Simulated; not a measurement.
# Sc4B8Ir4, PBE: a self-consistent calculation at fixed positions

Program: an electronic-structure code (development build), plane waves with its own PAW datasets. The cell is a known structure type with other elements put in, then strained and with its atoms displaced. It was generated, and needn't be a real material.

## Input

Lengths are in Å, energies in eV and positions fractional. Keys for the starting density, mixing and convergence are left out.

```yaml
crystal:
  lattice:
    - [5.647136, -0.064442, 0.077653]
    - [-0.041224, 3.616245, 0.037911]
    - [0.117454, 0.089639, 8.340321]
  atoms:
    - { symbol: Sc, position: [0.241358, 0.239006, 0.31184] }
    - { symbol: Sc, position: [0.263286, 0.745411, 0.812809] }
    - { symbol: Sc, position: [0.733047, 0.245575, 0.177778] }
    - { symbol: Sc, position: [0.765099, 0.742081, 0.681513] }
    - { symbol: B, position: [0.227361, 0.241696, 0.02994] }
    - { symbol: B, position: [0.273347, 0.746743, 0.530942] }
    - { symbol: B, position: [0.731921, 0.239348, 0.467746] }
    - { symbol: B, position: [0.769579, 0.748561, 0.96887] }
    - { symbol: Ir, position: [0.579861, 0.233161, 0.901917] }
    - { symbol: Ir, position: [0.911466, 0.76248, 0.40537] }
    - { symbol: Ir, position: [0.080822, 0.248428, 0.59368] }
    - { symbol: Ir, position: [0.412987, 0.745771, 0.09929] }
    - { symbol: B, position: [0.952462, 0.259324, 0.843862] }
    - { symbol: B, position: [0.536987, 0.749057, 0.343148] }
    - { symbol: B, position: [0.447164, 0.24558, 0.648785] }
    - { symbol: B, position: [0.045102, 0.744333, 0.159801] }
kpoints:
  mp_grid: { grid: [3, 5, 2], shift: [0.5, 0.0, 0.5] }
magnetization:
  spin_polarized: false
scf:
  occupations: { method: fermi_dirac }
  lower_state_search: "off"
hamiltonian:
  pseudopotentials: { kind: paw }
  xc: pbe
basis:
  ecutwfc: 420
```

## Result

- Free energy: -57532.5095 eV per cell, -3595.7818 eV per atom (its zero depends on the PAW datasets)
- Energy extrapolated to zero smearing: -57532.3606 eV per cell
- Valence electrons: 136
- k-points at the start of the run: 15
- Spin: not polarised

Electrons near each atom are the smooth valence density's integral over a sphere (radii in Å: Sc 1.40, B 1.15, Ir 1.40). The spheres may overlap, only waves up to 11 Å⁻¹ are summed, and the values aren't ionic charges.

| Atom | Electrons |
|---|---|
| Sc 1 | 10.31 |
| Sc 2 | 10.24 |
| Sc 3 | 10.26 |
| Sc 4 | 10.32 |
| B 5 | 2.99 |
| B 6 | 3.00 |
| B 7 | 3.05 |
| B 8 | 2.97 |
| Ir 9 | 16.78 |
| Ir 10 | 16.80 |
| Ir 11 | 16.82 |
| Ir 12 | 16.83 |
| B 13 | 2.90 |
| B 14 | 2.91 |
| B 15 | 2.88 |
| B 16 | 2.93 |

Long-wave Fourier components of the smooth valence density, as its integral over the cell times exp(-iG·r), in electrons:

| h k l | d, Å | Re | Im |
|---|---|---|---|
| 0 0 1 | 8.336 | -0.38 | -0.21 |
| 1 0 0 | 5.644 | -0.50 | -0.18 |
| 1 0 1 | 4.736 | -34.2 | 0.01 |
| 1 0 -1 | 4.614 | -33.1 | -1.08 |
| 0 0 2 | 4.168 | 0.47 | -1.08 |
| 0 1 0 | 3.615 | 2.11 | 0.04 |
| 1 0 2 | 3.399 | -3.24 | 0.73 |
| 0 1 1 | 3.343 | 3.28 | -1.32 |
| 1 0 -2 | 3.309 | 5.02 | 1.55 |
| 0 1 -1 | 3.291 | -3.70 | 0.18 |
| 1 -1 0 | 3.077 | -0.02 | 0.44 |
| 1 1 0 | 3.013 | -0.26 | 0.83 |
| 1 -1 -1 | 2.889 | -22.9 | 1.28 |
| 1 -1 1 | 2.884 | -22.6 | -1.11 |

This state isn't known to be the ground state.
